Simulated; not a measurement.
# Ir4As4Se4, PBE: a self-consistent calculation at fixed positions

Program: an electronic-structure code (development build), plane waves with its own PAW datasets. The cell is a known structure type with other elements put in, then strained and with its atoms displaced. It was generated, and needn't be a real material.

## Input

Lengths are in Å, energies in eV and positions fractional. Keys for the starting density, mixing and convergence are left out.

```yaml
crystal:
  lattice:
    - [6.025934, -0.120902, -0.11547]
    - [-0.120902, 5.946715, -0.12306]
    - [-0.11547, -0.12306, 5.832384]
  atoms:
    - { symbol: Ir, position: [0.013471, 0.312727, 0.002598] }
    - { symbol: Ir, position: [0.010463, 0.716025, 0.486932] }
    - { symbol: Ir, position: [0.508019, 0.239536, 0.502634] }
    - { symbol: Ir, position: [0.474727, 0.772146, 0.016863] }
    - { symbol: As, position: [0.392198, 0.655829, 0.3521] }
    - { symbol: As, position: [0.608881, 0.382314, 0.869355] }
    - { symbol: As, position: [0.146761, 0.602083, 0.871239] }
    - { symbol: As, position: [0.880806, 0.377627, 0.370537] }
    - { symbol: Se, position: [0.654695, 0.876789, 0.621216] }
    - { symbol: Se, position: [0.401284, 0.135712, 0.144818] }
    - { symbol: Se, position: [0.873971, 0.834669, 0.136882] }
    - { symbol: Se, position: [0.083601, 0.105186, 0.610352] }
kpoints:
  mp_grid: { grid: [3, 3, 3], shift: [0.5, 0.0, 0.5] }
magnetization:
  spin_polarized: false
scf:
  occupations: { method: fermi_dirac }
  lower_state_search: "off"
hamiltonian:
  pseudopotentials: { kind: paw }
  xc: pbe
basis:
  ecutwfc: 420
```

## Result

- Free energy: -89042.0143 eV per cell, -7420.1679 eV per atom (its zero depends on the PAW datasets)
- Energy extrapolated to zero smearing: -89042.0021 eV per cell
- Valence electrons: 192
- k-points at the start of the run: 14
- Spin: not polarised

Electrons near each atom are the smooth valence density's integral over a sphere (radii in Å: Ir 1.40, As 1.40, Se 1.40). The spheres may overlap, only waves up to 11 Å⁻¹ are summed, and the values aren't ionic charges.

| Atom | Electrons |
|---|---|
| Ir 1 | 16.44 |
| Ir 2 | 16.55 |
| Ir 3 | 16.34 |
| Ir 4 | 16.56 |
| As 5 | 14.52 |
| As 6 | 14.29 |
| As 7 | 15.01 |
| As 8 | 14.66 |
| Se 9 | 15.23 |
| Se 10 | 15.58 |
| Se 11 | 15.30 |
| Se 12 | 15.20 |

Long-wave Fourier components of the smooth valence density, as the integral over the cell of the density times exp(-iG·r), in electrons:

| h k l | d, Å | Re | Im |
|---|---|---|---|
| 1 0 0 | 6.019 | 0.01 | 1.20 |
| 0 1 0 | 5.939 | -5.17 | 4.21 |
| 0 0 1 | 5.825 | -2.06 | -6.81 |
| 1 -1 0 | 4.318 | -9.37 | 1.47 |
| 1 0 -1 | 4.272 | -4.14 | -9.72 |
| 0 1 -1 | 4.251 | -13.7 | 1.73 |
| 1 1 0 | 4.142 | -8.64 | 4.45 |
| 1 0 1 | 4.104 | -6.41 | -3.79 |
| 0 1 1 | 4.072 | -4.32 | 0.75 |
| 1 -1 1 | 3.473 | -9.33 | 16.9 |
| 1 1 -1 | 3.471 | -2.40 | -16.9 |
| 1 -1 -1 | 3.465 | 1.07 | 8.85 |
| 1 1 1 | 3.287 | -8.59 | -3.41 |
| 2 0 0 | 3.009 | 46.3 | 1.02 |

This state isn't known to be the ground state.
